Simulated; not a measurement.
# N2F6H6Ga2, r2SCAN: a self-consistent calculation at fixed positions

Program: an electronic-structure code (development build), plane waves with its own PAW datasets. The cell is strained, with displaced atoms. It was generated, and needn't be a real material.

## Input

Lengths are in Å, energies in eV and positions fractional. Keys for the starting density, mixing and convergence are left out.

```yaml
crystal:
  lattice:
    - [-5.407194, 0.070387, 0.037687]
    - [0.070387, -5.484445, 0.028347]
    - [-0.06933, 2.716545, 4.614476]
  atoms:
    - { symbol: "N", position: [0.778598, 0.337807, 0.18307] }
    - { symbol: "N", position: [0.224508, 0.841442, 0.184045] }
    - { symbol: F, position: [0.724027, 0.981027, 0.42415] }
    - { symbol: F, position: [0.271835, 0.44063, 0.376294] }
    - { symbol: F, position: [0.508525, 0.422922, 0.822227] }
    - { symbol: F, position: [0.49538, 0.912531, 0.801116] }
    - { symbol: H, position: [0.707033, 0.50866, 0.240155] }
    - { symbol: H, position: [0.286423, 0.712193, 0.254759] }
    - { symbol: H, position: [0.289685, 0.052417, 0.265232] }
    - { symbol: H, position: [0.713768, 0.250882, 0.286093] }
    - { symbol: Ga, position: [0.753276, 0.167389, 0.814316] }
    - { symbol: Ga, position: [0.252084, 0.662791, 0.807729] }
    - { symbol: H, position: [0.925834, 0.369744, 0.228049] }
    - { symbol: H, position: [0.060446, 0.858303, 0.242344] }
    - { symbol: F, position: [0.00202, 0.382895, 0.78515] }
    - { symbol: F, position: [0.014147, 0.873588, 0.769623] }
kpoints:
  mp_grid: { grid: [4, 4, 4], shift: [0.0, 0.5, 0.5] }
magnetization:
  spin_polarized: false
scf:
  occupations: { method: fermi_dirac }
  lower_state_search: "off"
hamiltonian:
  pseudopotentials: { kind: paw }
  xc: r2scan
basis:
  ecutwfc: 500
```

## Result

- Free energy: -13310.7220 eV per cell, -831.9201 eV per atom (its zero depends on the PAW datasets)
- Energy extrapolated to zero smearing: -13310.7220 eV per cell
- Valence electrons: 84
- k-points at the start of the run: 32
- Spin: not polarised

Electrons near each atom are the smooth valence density's integral over a sphere (radii in Å: N 1.02, F 0.96, H 0.66, Ga 1.40). The spheres may overlap, only waves up to 11 Å⁻¹ are summed, and the values aren't ionic charges.

| Atom | Electrons |
|---|---|
| N 1 | 6.09 |
| N 2 | 5.76 |
| F 3 | 6.78 |
| F 4 | 6.73 |
| F 5 | 6.79 |
| F 6 | 6.81 |
| H 7 | 1.16 |
| H 8 | 0.93 |
| H 9 | 0.85 |
| H 10 | 1.08 |
| Ga 11 | 13.77 |
| Ga 12 | 13.46 |
| H 13 | 1.42 |
| H 14 | 1.16 |
| F 15 | 6.82 |
| F 16 | 6.80 |

Long-wave Fourier components of the smooth valence density, as its integral over the cell times exp(-iG·r), in electrons:

| h k l | d, Å | Re | Im |
|---|---|---|---|
| 1 0 0 | 5.405 | 0.27 | -0.50 |
| 0 1 0 | 4.740 | -0.48 | -1.33 |
| 0 1 -1 | 4.695 | -0.35 | -1.01 |
| 0 0 1 | 4.628 | 8.17 | 24.4 |
| 1 -1 1 | 3.598 | -18.1 | -17.6 |
| 1 -1 0 | 3.591 | -22.4 | 15.1 |
| 1 0 1 | 3.541 | -1.06 | -0.59 |
| 1 1 0 | 3.538 | 22.1 | 14.6 |
| 1 1 -1 | 3.494 | 17.9 | -17.8 |
| 1 0 -1 | 3.491 | 0.48 | -0.65 |
| 0 2 -1 | 2.741 | -13.7 | 3.06 |
| 2 0 0 | 2.703 | -13.5 | -0.84 |
| 0 1 1 | 2.702 | -4.07 | 0.85 |
| 0 1 -2 | 2.676 | -0.12 | 1.04 |

This state isn't known to be the ground state.
